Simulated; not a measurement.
# Ba3In2S6, r2SCAN: a self-consistent calculation at fixed positions

Program: an electronic-structure code (development build), plane waves with its own PAW datasets. The cell is a known structure type with other elements put in, at an estimated volume. It was generated, and needn't be a real material.

## Input

Lengths are in Å, energies in eV and positions fractional. Keys for the starting density, mixing and convergence are left out.

```yaml
crystal:
  lattice:
    - [0.0, 4.608414, 0.0]
    - [4.608414, 0.0, 0.0]
    - [2.304207, 2.304207, -11.94485]
  atoms:
    - { symbol: Ba, position: [0.5, 0.5, 0.0] }
    - { symbol: Ba, position: [0.3167, 0.3167, 0.3666] }
    - { symbol: Ba, position: [0.6833, 0.6833, 0.6334] }
    - { symbol: In, position: [0.1019, 0.1019, 0.7962] }
    - { symbol: In, position: [0.8981, 0.8981, 0.2038] }
    - { symbol: S, position: [0.584, 0.084, 0.832] }
    - { symbol: S, position: [0.084, 0.584, 0.832] }
    - { symbol: S, position: [0.416, 0.916, 0.168] }
    - { symbol: S, position: [0.916, 0.416, 0.168] }
    - { symbol: S, position: [0.2, 0.2, 0.6] }
    - { symbol: S, position: [0.8, 0.8, 0.4] }
kpoints:
  mp_grid: { grid: [4, 4, 2], shift: [0.5, 0.5, 0.0] }
magnetization:
  spin_polarized: false
scf:
  occupations: { method: fermi_dirac }
  lower_state_search: "off"
hamiltonian:
  pseudopotentials: { kind: paw }
  xc: r2scan
basis:
  ecutwfc: 500
```

## Result

- Free energy: -34566.8657 eV per cell, -3142.4423 eV per atom (its zero depends on the PAW datasets)
- Energy extrapolated to zero smearing: -34566.8639 eV per cell
- Valence electrons: 92
- k-points at the start of the run: 12
- Spin: not polarised

Electrons near each atom are the smooth valence density's integral over a sphere (radii in Å: Ba 1.40, In 1.40, S 1.32). The spheres may overlap, only waves up to 11 Å⁻¹ are summed, and the values aren't ionic charges.

| Atom | Electrons |
|---|---|
| Ba 1 | 7.45 |
| Ba 2 | 7.39 |
| Ba 3 | 7.39 |
| In 4 | 11.96 |
| In 5 | 11.96 |
| S 6 | 5.66 |
| S 7 | 5.66 |
| S 8 | 5.66 |
| S 9 | 5.66 |
| S 10 | 5.52 |
| S 11 | 5.52 |

Long-wave Fourier components of the smooth valence density, as its integral over the cell times exp(-iG·r), in electrons:

| h k l | d, Å | Re | Im |
|---|---|---|---|
| 0 0 1 | 11.945 | 6.02 | 0.00 |
| 0 0 2 | 5.972 | -19.8 | 0.00 |
| 0 1 0 | 4.525 | 7.51 | 0.00 |
| 0 1 1 | 4.525 | 7.51 | 0.00 |
| 1 0 0 | 4.525 | 7.51 | 0.00 |
| 1 0 1 | 4.525 | 7.51 | 0.00 |
| 0 1 2 | 3.989 | -8.09 | 0.00 |
| 0 1 -1 | 3.989 | -8.09 | 0.00 |
| 1 0 2 | 3.989 | -8.09 | 0.00 |
| 1 0 -1 | 3.989 | -8.09 | 0.00 |
| 0 0 3 | 3.982 | -13.8 | 0.00 |
| 0 1 3 | 3.317 | -20.9 | 0.00 |
| 0 1 -2 | 3.317 | -20.9 | 0.00 |
| 1 0 3 | 3.317 | -20.9 | 0.00 |

This state isn't known to be the ground state.
